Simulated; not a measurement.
# F6KVRb2, r2SCAN: a self-consistent calculation at fixed positions

Program: an electronic-structure code (development build), plane waves with its own PAW datasets. The cell is a known structure type with other elements put in, then strained and with its atoms displaced. It was generated, and needn't be a real material.

## Input

Lengths are in Å, energies in eV and positions fractional. Keys for the starting density, mixing and convergence are left out.

```yaml
crystal:
  lattice:
    - [0.012935, 4.519526, 4.508223]
    - [4.499969, 0.006713, 4.514445]
    - [4.511139, 4.536919, -0.004457]
  atoms:
    - { symbol: F, position: [0.779884, 0.206349, 0.234731] }
    - { symbol: F, position: [0.202737, 0.774815, 0.198577] }
    - { symbol: F, position: [0.207322, 0.764235, 0.787993] }
    - { symbol: F, position: [0.780356, 0.200166, 0.81988] }
    - { symbol: F, position: [0.197461, 0.215084, 0.773683] }
    - { symbol: F, position: [0.799014, 0.787594, 0.203868] }
    - { symbol: K, position: [0.520743, 0.471366, 0.518335] }
    - { symbol: V, position: [0.970405, 0.990686, 0.021387] }
    - { symbol: Rb, position: [0.229009, 0.267313, 0.228312] }
    - { symbol: Rb, position: [0.716508, 0.750674, 0.772725] }
kpoints:
  mp_grid: { grid: [4, 4, 4], shift: [0.0, 0.0, 0.0] }
magnetization:
  spin_polarized: false
scf:
  occupations: { method: tetrahedron }
  lower_state_search: "off"
hamiltonian:
  pseudopotentials: { kind: paw }
  xc: r2scan
total_charge: 1
basis:
  ecutwfc: 500
```

## Result

- Free energy: -15891.8760 eV per cell, -1589.1876 eV per atom (its zero depends on the PAW datasets)
- Valence electrons: 81
- k-points at the start of the run: 36
- Spin: not polarised

Electrons near each atom are the smooth valence density's integral over a sphere (radii in Å: F 0.96, K 1.40, V 1.40, Rb 1.40). The spheres may overlap, only waves up to 11 Å⁻¹ are summed, and the values aren't ionic charges.

| Atom | Electrons |
|---|---|
| F 1 | 6.71 |
| F 2 | 6.72 |
| F 3 | 6.69 |
| F 4 | 6.76 |
| F 5 | 6.69 |
| F 6 | 6.79 |
| K 7 | 7.85 |
| V 8 | 13.66 |
| Rb 9 | 7.42 |
| Rb 10 | 7.42 |

Long-wave Fourier components of the smooth valence density, as its integral over the cell times exp(-iG·r), in electrons:

| h k l | d, Å | Re | Im |
|---|---|---|---|
| 0 0 1 | 5.223 | 15.1 | -0.70 |
| 1 1 1 | 5.216 | 13.6 | 2.21 |
| 0 1 0 | 5.206 | 11.2 | -0.22 |
| 1 0 0 | 5.197 | 13.1 | 2.88 |
| 1 0 1 | 4.525 | 19.6 | -2.44 |
| 1 1 0 | 4.514 | 18.8 | 4.67 |
| 0 1 1 | 4.499 | 17.7 | 1.21 |
| 0 1 -1 | 3.199 | 14.1 | 4.11 |
| 1 1 2 | 3.199 | 14.6 | 1.39 |
| 2 1 1 | 3.192 | 15.1 | 3.10 |
| 1 2 1 | 3.187 | 13.2 | 1.90 |
| 1 0 -1 | 3.186 | 13.0 | 4.72 |
| 1 -1 0 | 3.182 | 12.9 | 2.47 |
| 1 0 2 | 2.732 | -5.01 | 1.39 |

This state isn't known to be the ground state.
